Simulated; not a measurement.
# Hg4Lu4, PBE: a self-consistent calculation at fixed positions

Program: an electronic-structure code (development build), plane waves with its own PAW datasets. The cell is strained, with displaced atoms. It was generated, and needn't be a real material.

## Input

Lengths are in Å, energies in eV and positions fractional. Keys for the starting density, mixing and convergence are left out.

```yaml
crystal:
  lattice:
    - [3.741953, 0.009245, -3.694022]
    - [0.080454, 7.391838, 0.061963]
    - [3.799959, 0.071208, 3.752027]
  atoms:
    - { symbol: Hg, position: [0.023289, 0.991913, 0.997378] }
    - { symbol: Hg, position: [0.01358, 0.485689, 0.04995] }
    - { symbol: Hg, position: [0.50284, 0.974968, 0.541506] }
    - { symbol: Hg, position: [0.481452, 0.51229, 0.490015] }
    - { symbol: Lu, position: [0.005288, 0.245105, 0.48919] }
    - { symbol: Lu, position: [0.988062, 0.765899, 0.474194] }
    - { symbol: Lu, position: [0.485856, 0.253459, 0.977775] }
    - { symbol: Lu, position: [0.496453, 0.749792, 0.988451] }
kpoints:
  mp_grid: { grid: [4, 3, 4], shift: [0.0, 0.5, 0.5] }
magnetization:
  spin_polarized: false
scf:
  occupations: { method: fermi_dirac }
  lower_state_search: "off"
hamiltonian:
  pseudopotentials: { kind: paw }
  xc: pbe
basis:
  ecutwfc: 420
```

## Result

- Free energy: -114186.5622 eV per cell, -14273.3203 eV per atom (its zero depends on the PAW datasets)
- Energy extrapolated to zero smearing: -114186.4760 eV per cell
- Valence electrons: 180
- k-points at the start of the run: 24
- Spin: not polarised

Electrons near each atom are the smooth valence density's integral over a sphere (radii in Å: Hg 1.40, Lu 1.40). The spheres may overlap, only waves up to 11 Å⁻¹ are summed, and the values aren't ionic charges.

| Atom | Electrons |
|---|---|
| Hg 1 | 18.68 |
| Hg 2 | 18.67 |
| Hg 3 | 18.70 |
| Hg 4 | 18.65 |
| Lu 5 | 22.73 |
| Lu 6 | 22.76 |
| Lu 7 | 22.72 |
| Lu 8 | 22.76 |

Long-wave Fourier components of the smooth valence density, as its integral over the cell times exp(-iG·r), in electrons:

| h k l | d, Å | Re | Im |
|---|---|---|---|
| 0 1 0 | 7.390 | 2.36 | 3.49 |
| 0 0 1 | 5.338 | -0.16 | -2.04 |
| 1 0 0 | 5.258 | -0.10 | -7.10 |
| 0 1 1 | 4.384 | 0.61 | 6.03 |
| 1 1 0 | 4.291 | -0.36 | -3.18 |
| 1 -1 0 | 4.277 | 6.53 | 5.81 |
| 0 1 -1 | 4.273 | -3.85 | -13.3 |
| 1 0 1 | 3.770 | -18.9 | -20.5 |
| 1 0 -1 | 3.722 | -18.8 | 10.8 |
| 0 2 0 | 3.695 | -18.7 | 9.77 |
| 1 1 1 | 3.388 | -0.14 | -0.18 |
| 1 -1 -1 | 3.347 | -2.32 | -5.22 |
| 1 -1 1 | 3.329 | -2.61 | -5.75 |
| 1 1 -1 | 3.303 | -2.13 | 0.05 |

This state isn't known to be the ground state.
